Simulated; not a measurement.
# O6Ti2Hg2, LDA: a self-consistent calculation at fixed positions

Program: an electronic-structure code (development build), plane waves with its own PAW datasets. The cell is a slab in vacuum. It was generated, and needn't be a real material.

## Input

Lengths are in Å, energies in eV and positions fractional. Keys for the starting density, mixing and convergence are left out.

```yaml
crystal:
  lattice:
    - [5.368251, 0.0, 0.0]
    - [2.45614, 4.778102, 0.0]
    - [0.0, 0.0, 20.88603519]
  atoms:
    - { symbol: O, position: [0.508133, 0.489605, 0.55532852], spin: 0.0 }
    - { symbol: O, position: [0.073259, 0.667804, 0.46593178], spin: 0.0 }
    - { symbol: O, position: [0.054594, 0.434588, 0.59302951], spin: 0.0 }
    - { symbol: O, position: [0.604897, 0.954004, 0.57469705], spin: 0.0 }
    - { symbol: O, position: [0.098761, 0.085439, 0.47519796], spin: 0.0 }
    - { symbol: O, position: [0.59489, 0.171002, 0.44065395], spin: 0.0 }
    - { symbol: Ti, position: [0.995488, 0.966534, 0.40697049], spin: 1.0 }
    - { symbol: Ti, position: [0.317058, 0.289293, 0.51230087], spin: 1.0 }
    - { symbol: Hg, position: [0.653242, 0.622497, 0.45032643], spin: 0.0 }
    - { symbol: Hg, position: [0.949403, 0.972563, 0.56973689], spin: 0.0 }
kpoints:
  mp_grid: { grid: [4, 4, 1], shift: [0.0, 0.5, 0.0] }
magnetization:
  spin_polarized: true
scf:
  occupations: { method: cold, width: 0.0145 }
hamiltonian:
  pseudopotentials: { kind: paw }
  xc: lda
efield:
  axis: 3
  dipole_correction: true
  amplitude: 0.054
basis:
  ecutwfc: 420
```

## Result

- Free energy: -35268.8627 eV per cell, -3526.8863 eV per atom (its zero depends on the PAW datasets)
- Energy extrapolated to zero smearing: -35268.8625 eV per cell
- Valence electrons: 100
- k-points at the start of the run: 8
- Spin: collinear
- Total spin moment of the cell: about 1.5 μB

Electrons near each atom are the smooth valence density's integral over a sphere (radii in Å: O 0.95, Ti 1.40, Hg 1.40). The spheres may overlap, only waves up to 11 Å⁻¹ are summed, and the values aren't ionic charges. The spin moments are the program's own, from other spheres that don't overlap.

| Atom | Electrons | Spin moment, μB |
|---|---|---|
| O 1 | 5.37 | 0.42 |
| O 2 | 5.58 | 0.03 |
| O 3 | 5.28 | 0.73 |
| O 4 | 5.49 | 0.32 |
| O 5 | 5.67 | 0.01 |
| O 6 | 5.54 | 0.02 |
| Ti 7 | 11.57 | -0.06 |
| Ti 8 | 11.23 | -0.10 |
| Hg 9 | 18.43 | 0.01 |
| Hg 10 | 18.62 | 0.03 |

Long-wave Fourier components of the smooth valence density, as its integral over the cell times exp(-iG·r), in electrons:

| h k l | d, Å | Re | Im |
|---|---|---|---|
| 0 0 1 | 20.886 | -91.6 | 0.50 |
| 0 0 2 | 10.443 | 68.9 | -0.58 |
| 0 0 3 | 6.962 | -38.7 | -0.21 |
| 0 0 4 | 5.221 | 8.76 | 2.16 |
| 0 1 0 | 4.778 | 10.2 | 3.26 |
| 1 0 0 | 4.774 | 11.4 | 9.57 |
| 0 1 1 | 4.658 | -4.75 | -0.71 |
| 0 1 -1 | 4.658 | -11.7 | -4.47 |
| 1 0 1 | 4.654 | -6.71 | -5.13 |
| 1 0 -1 | 4.654 | -11.3 | -11.2 |
| 1 1 0 | 4.584 | 10.5 | 6.97 |
| 1 1 1 | 4.477 | -14.5 | -8.53 |
| 1 1 -1 | 4.477 | -3.29 | -3.58 |
| 0 1 2 | 4.345 | -3.35 | -3.55 |

This state isn't known to be the ground state.
